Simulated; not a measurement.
# Al3TbPd2P2ZrH2O6, PBE: a self-consistent calculation at fixed positions

Program: an electronic-structure code (development build), plane waves with its own PAW datasets. The cell is a stack of two films. It was generated, and needn't be a real material.

## Input

Lengths are in Å, energies in eV and positions fractional. Keys for the starting density, mixing and convergence are left out.

```yaml
crystal:
  lattice:
    - [5.400799, -0.101947, -0.062462]
    - [-2.612109, -4.608243, 0.039416]
    - [-0.118675, -0.017957, 10.423529]
  atoms:
    - { symbol: Al, position: [0.30434, 0.525947, 0.303524] }
    - { symbol: Al, position: [0.860276, 0.074677, 0.305395] }
    - { symbol: Al, position: [0.323087, 0.064384, 0.299045] }
    - { symbol: Tb, position: [0.811562, 0.572207, 0.098925] }
    - { symbol: Pd, position: [0.157116, 0.225277, 0.102083] }
    - { symbol: Pd, position: [0.479126, 0.892132, 0.108717] }
    - { symbol: P, position: [0.867755, 0.938999, 0.526941] }
    - { symbol: P, position: [0.536824, 0.273329, 0.746131] }
    - { symbol: Zr, position: [0.227775, 0.601557, 0.92296] }
    - { symbol: H, position: [0.86564, 0.946961, 0.668179] }
    - { symbol: H, position: [0.537766, 0.277195, 0.615521] }
    - { symbol: O, position: [0.04142, 0.774134, 0.498915] }
    - { symbol: O, position: [0.566206, 0.802883, 0.49615] }
    - { symbol: O, position: [0.012374, 0.251284, 0.491433] }
    - { symbol: O, position: [0.357186, 0.405711, 0.808108] }
    - { symbol: O, position: [0.840214, 0.410582, 0.811126] }
    - { symbol: O, position: [0.384694, 0.950953, 0.814554] }
kpoints:
  mp_grid: { grid: [4, 4, 2], shift: [0.5, 0.5, 0.0] }
magnetization:
  spin_polarized: false
scf:
  occupations: { method: fermi_dirac }
  lower_state_search: "off"
hamiltonian:
  pseudopotentials: { kind: paw }
  xc: pbe
basis:
  ecutwfc: 420
```

## Result

- Free energy: -34630.5721 eV per cell, -2037.0925 eV per atom (its zero depends on the PAW datasets)
- Energy extrapolated to zero smearing: -34630.1006 eV per cell
- Valence electrons: 124
- k-points at the start of the run: 16
- Spin: not polarised

Electrons near each atom are the smooth valence density's integral over a sphere (radii in Å: Al 1.40, Tb 1.40, Pd 1.40, P 1.39, Zr 1.40, H 0.66, O 0.95). The spheres may overlap, only waves up to 11 Å⁻¹ are summed, and the values aren't ionic charges.

| Atom | Electrons |
|---|---|
| Al 1 | 2.11 |
| Al 2 | 2.35 |
| Al 3 | 2.21 |
| Tb 4 | 16.90 |
| Pd 5 | 17.47 |
| Pd 6 | 17.50 |
| P 7 | 9.18 |
| P 8 | 7.54 |
| Zr 9 | 10.54 |
| H 10 | 0.74 |
| H 11 | 0.76 |
| O 12 | 5.72 |
| O 13 | 5.90 |
| O 14 | 5.88 |
| O 15 | 5.89 |
| O 16 | 5.83 |
| O 17 | 5.82 |

Long-wave Fourier components of the smooth valence density, as its integral over the cell times exp(-iG·r), in electrons:

| h k l | d, Å | Re | Im |
|---|---|---|---|
| 0 0 1 | 10.421 | 32.4 | -11.4 |
| 0 0 2 | 5.211 | 17.8 | -24.9 |
| 1 0 0 | 4.748 | 0.31 | -9.83 |
| 0 1 0 | 4.657 | -3.38 | 3.76 |
| 1 -1 0 | 4.595 | -4.94 | 6.97 |
| 1 0 -1 | 4.351 | -11.2 | -6.29 |
| 1 0 1 | 4.292 | -4.95 | -15.8 |
| 0 1 1 | 4.258 | -8.26 | -9.55 |
| 0 1 -1 | 4.245 | -16.6 | 5.98 |
| 1 -1 -1 | 4.238 | -12.1 | 3.69 |
| 1 -1 1 | 4.171 | -4.36 | -10.4 |
| 1 0 -2 | 3.542 | 4.20 | 1.34 |
| 1 -1 -2 | 3.484 | 6.70 | 19.4 |
| 0 1 2 | 3.479 | 2.74 | 4.61 |

This state isn't known to be the ground state.
